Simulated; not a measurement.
# I3CsGe, a composed functional: a self-consistent calculation at fixed positions

Program: an electronic-structure code (development build), plane waves with its own PAW datasets. The cell is strained, with displaced atoms. It was generated, and needn't be a real material.

## Input

Lengths are in Å, energies in eV and positions fractional. Keys for the starting density, mixing and convergence are left out.

```yaml
crystal:
  lattice:
    - [4.208853, 2.470353, 3.432264]
    - [-4.300619, 2.536308, 3.495703]
    - [0.011236, -4.914366, 3.401009]
  atoms:
    - { symbol: I, position: [0.475029, 0.976542, 0.476881] }
    - { symbol: I, position: [0.471349, 0.532294, 0.039763] }
    - { symbol: I, position: [0.003926, 0.463573, 0.561753] }
    - { symbol: Cs, position: [0.061704, 0.999787, 0.945905] }
    - { symbol: Ge, position: [0.518403, 0.586795, 0.5759] }
kpoints:
  mp_grid: { grid: [3, 3, 3], shift: [0.5, 0.5, 0.5] }
magnetization:
  spin_polarized: false
scf:
  occupations: { method: methfessel_paxton, width: 0.0103 }
  lower_state_search: "off"
hamiltonian:
  pseudopotentials: { kind: paw }
  xc:
    exchange: { pbe: { weight: 1.0, kappa: 1.274, mu: 0.1498 } }
    correlation: pbesol
basis:
  ecutwfc: 420
```

## Result

- Free energy: -32272.2781 eV per cell, -6454.4556 eV per atom (its zero depends on the PAW datasets)
- Energy extrapolated to zero smearing: -32272.2781 eV per cell
- Valence electrons: 74
- k-points at the start of the run: 14
- Spin: not polarised

Electrons near each atom are the smooth valence density's integral over a sphere (radii in Å: I 1.40, Cs 1.40, Ge 1.40). The spheres may overlap, only waves up to 11 Å⁻¹ are summed, and the values aren't ionic charges.

| Atom | Electrons |
|---|---|
| I 1 | 15.18 |
| I 2 | 15.11 |
| I 3 | 15.10 |
| Cs 4 | 6.69 |
| Ge 5 | 12.65 |

Long-wave Fourier components of the smooth valence density, as its integral over the cell times exp(-iG·r), in electrons:

| h k l | d, Å | Re | Im |
|---|---|---|---|
| 0 1 0 | 6.094 | -18.4 | 8.22 |
| 0 0 1 | 5.975 | -18.7 | 7.67 |
| 1 0 0 | 5.966 | -20.5 | -6.34 |
| 0 1 -1 | 4.303 | 0.59 | 4.41 |
| 1 1 0 | 4.272 | 1.48 | -15.6 |
| 1 -1 0 | 4.254 | 1.34 | 10.7 |
| 1 0 -1 | 4.247 | 3.25 | -9.16 |
| 0 1 1 | 4.231 | -0.60 | -7.97 |
| 1 0 1 | 4.197 | 1.88 | 3.33 |
| 1 1 -1 | 3.509 | 24.7 | 10.1 |
| 1 -1 1 | 3.471 | 25.2 | -3.24 |
| 1 -1 -1 | 3.460 | 28.1 | -3.98 |
| 1 1 1 | 3.442 | 31.6 | 8.95 |
| 0 2 0 | 3.047 | 36.0 | -5.01 |

This state isn't known to be the ground state.
